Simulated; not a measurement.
# O6Cr2, r2SCAN with spin-orbit coupling: a self-consistent calculation at fixed positions

Program: an electronic-structure code (development build), plane waves with its own PAW datasets. The cell is strained, with displaced atoms. It was generated, and needn't be a real material.

## Input

Lengths are in Å, energies in eV and positions fractional. Keys for the starting density, mixing and convergence are left out.

```yaml
crystal:
  lattice:
    - [2.36500395, 4.37612356, 0.08518422]
    - [2.53201346, -4.46959189, 0.05044828]
    - [-0.16265138, -0.0233129, -5.8158975]
  atoms:
    - { symbol: O, position: [0.14249769, 0.46210896, 0.75403676] }
    - { symbol: O, position: [0.45547377, 0.14350171, 0.24611703] }
    - { symbol: Cr, position: [0.90399013, 0.09904052, 0.74832347], spin: 3, spin_axis: [-0.02796, -0.00401, -0.9996] }
    - { symbol: Cr, position: [0.0980924, 0.8985505, 0.25189666], spin: 3, spin_axis: [-0.02796, -0.00401, -0.9996] }
    - { symbol: O, position: [0.88564123, 0.88696386, 0.001257] }
    - { symbol: O, position: [0.88586098, 0.88223465, 0.49912824] }
    - { symbol: O, position: [0.66405272, 0.22020262, 0.7461] }
    - { symbol: O, position: [0.20897697, 0.65655206, 0.24710597] }
kpoints:
  mp_grid: { grid: [4, 4, 3], shift: [0.5, 0.0, 0.5] }
magnetization:
  noncollinear: true
  spin_orbit: true
scf:
  occupations: { method: gaussian, width: 0.0506 }
hamiltonian:
  pseudopotentials: { kind: paw_fr }
  xc: r2scan
basis:
  ecutwfc: 500
```

## Result

- Free energy: -10168.9831 eV per cell, -1271.1229 eV per atom (its zero depends on the PAW datasets)
- Energy extrapolated to zero smearing: -10168.9831 eV per cell
- Valence electrons: 64
- k-points at the start of the run: 48
- Spin: spinor wavefunctions, with every site's spin moment under 0.01 μB

Electrons near each atom are the smooth valence density's integral over a sphere (radii in Å: O 0.95, Cr 1.40). The spheres may overlap, only waves up to 11 Å⁻¹ are summed, and the values aren't ionic charges.

| Atom | Electrons |
|---|---|
| O 1 | 5.64 |
| O 2 | 5.72 |
| Cr 3 | 16.03 |
| Cr 4 | 16.50 |
| O 5 | 5.72 |
| O 6 | 5.72 |
| O 7 | 5.62 |
| O 8 | 5.63 |

Long-wave Fourier components of the smooth valence density, as the integral over the cell of the density times exp(-iG·r), in electrons:

| h k l | d, Å | Re | Im |
|---|---|---|---|
| 0 0 1 | 5.809 | -0.02 | -0.09 |
| 1 -1 0 | 4.420 | 3.58 | -0.40 |
| 0 1 0 | 4.349 | 21.7 | 1.02 |
| 1 0 0 | 4.210 | 22.4 | 0.68 |
| 0 1 -1 | 3.559 | -18.2 | 4.05 |
| 1 -1 -1 | 3.534 | 24.3 | 0.19 |
| 1 -1 1 | 3.502 | -24.5 | 0.28 |
| 1 0 -1 | 3.498 | 17.6 | -4.24 |
| 0 1 1 | 3.409 | 17.4 | -4.06 |
| 1 0 1 | 3.327 | -17.4 | 3.55 |
| 0 0 2 | 2.905 | -26.3 | -0.38 |
| 1 -2 0 | 2.568 | 7.29 | -13.8 |
| 2 -1 0 | 2.482 | 6.56 | 13.6 |
| 0 1 -2 | 2.467 | -4.04 | 9.74 |

This state isn't known to be the ground state.
